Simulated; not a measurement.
# S8Cr2K2Nd4, PBE: a self-consistent calculation at fixed positions

Program: an electronic-structure code (development build), plane waves with its own PAW datasets. The cell is a known structure type with other elements put in, then strained and with its atoms displaced. It was generated, and needn't be a real material.

## Input

Lengths are in Å, energies in eV and positions fractional. Keys for the starting density, mixing and convergence are left out.

```yaml
crystal:
  lattice:
    - [4.033371, -0.034591, -0.029673]
    - [2.075269, -7.012889, 0.006164]
    - [0.101843, 0.042559, -14.479179]
  atoms:
    - { symbol: S, position: [0.397541, 0.140326, 0.750423] }
    - { symbol: S, position: [0.573303, 0.859543, 0.247381] }
    - { symbol: S, position: [0.006054, 0.986637, 0.008179] }
    - { symbol: S, position: [0.990262, 0.000278, 0.493574] }
    - { symbol: S, position: [0.271126, 0.456642, 0.387784] }
    - { symbol: S, position: [0.752821, 0.524104, 0.884988] }
    - { symbol: S, position: [0.744934, 0.534562, 0.609762] }
    - { symbol: S, position: [0.280921, 0.471874, 0.115336] }
    - { symbol: Cr, position: [0.840714, 0.315769, 0.754624] }
    - { symbol: Cr, position: [0.190962, 0.65385, 0.247913] }
    - { symbol: K, position: [0.113878, 0.779018, 0.752561] }
    - { symbol: K, position: [0.885414, 0.216435, 0.247415] }
    - { symbol: Nd, position: [0.381074, 0.266686, 0.935929] }
    - { symbol: Nd, position: [0.643678, 0.73103, 0.431179] }
    - { symbol: Nd, position: [0.640431, 0.727848, 0.066899] }
    - { symbol: Nd, position: [0.39159, 0.276737, 0.561736] }
kpoints:
  mp_grid: { grid: [5, 3, 2], shift: [0.0, 0.0, 0.0] }
magnetization:
  spin_polarized: false
scf:
  occupations: { method: fermi_dirac }
  lower_state_search: "off"
hamiltonian:
  pseudopotentials: { kind: paw }
  xc: pbe
basis:
  ecutwfc: 420
```

## Result

- Free energy: -46387.8749 eV per cell, -2899.2422 eV per atom (its zero depends on the PAW datasets)
- Energy extrapolated to zero smearing: -46386.5897 eV per cell
- Valence electrons: 150
- k-points at the start of the run: 16
- Spin: not polarised

Electrons near each atom are the smooth valence density's integral over a sphere (radii in Å: S 1.32, Cr 1.40, K 1.40, Nd 1.40). The spheres may overlap, only waves up to 11 Å⁻¹ are summed, and the values aren't ionic charges.

| Atom | Electrons |
|---|---|
| S 1 | 5.45 |
| S 2 | 5.39 |
| S 3 | 5.31 |
| S 4 | 5.30 |
| S 5 | 5.37 |
| S 6 | 5.39 |
| S 7 | 5.35 |
| S 8 | 5.43 |
| Cr 9 | 13.31 |
| Cr 10 | 13.27 |
| K 11 | 7.83 |
| K 12 | 7.83 |
| Nd 13 | 11.50 |
| Nd 14 | 11.50 |
| Nd 15 | 11.54 |
| Nd 16 | 11.51 |

Long-wave Fourier components of the smooth valence density, as its integral over the cell times exp(-iG·r), in electrons:

| h k l | d, Å | Re | Im |
|---|---|---|---|
| 0 0 1 | 14.478 | 0.75 | -1.39 |
| 0 0 2 | 7.239 | -5.83 | 0.61 |
| 0 1 0 | 6.995 | -19.0 | -1.07 |
| 0 1 -1 | 6.313 | -29.8 | -1.02 |
| 0 1 1 | 6.283 | 30.5 | 1.83 |
| 0 1 -2 | 5.046 | 4.29 | 0.22 |
| 0 1 2 | 5.015 | 7.21 | 0.80 |
| 0 0 3 | 4.826 | -3.11 | -1.70 |
| 0 1 -3 | 3.984 | -16.3 | 4.23 |
| 0 1 3 | 3.961 | 18.3 | -1.63 |
| 1 1 0 | 3.893 | -0.45 | 1.89 |
| 1 0 0 | 3.857 | -4.46 | 0.79 |
| 1 1 1 | 3.771 | 7.28 | -1.03 |
| 1 1 -1 | 3.748 | -6.80 | -0.97 |

This state isn't known to be the ground state.
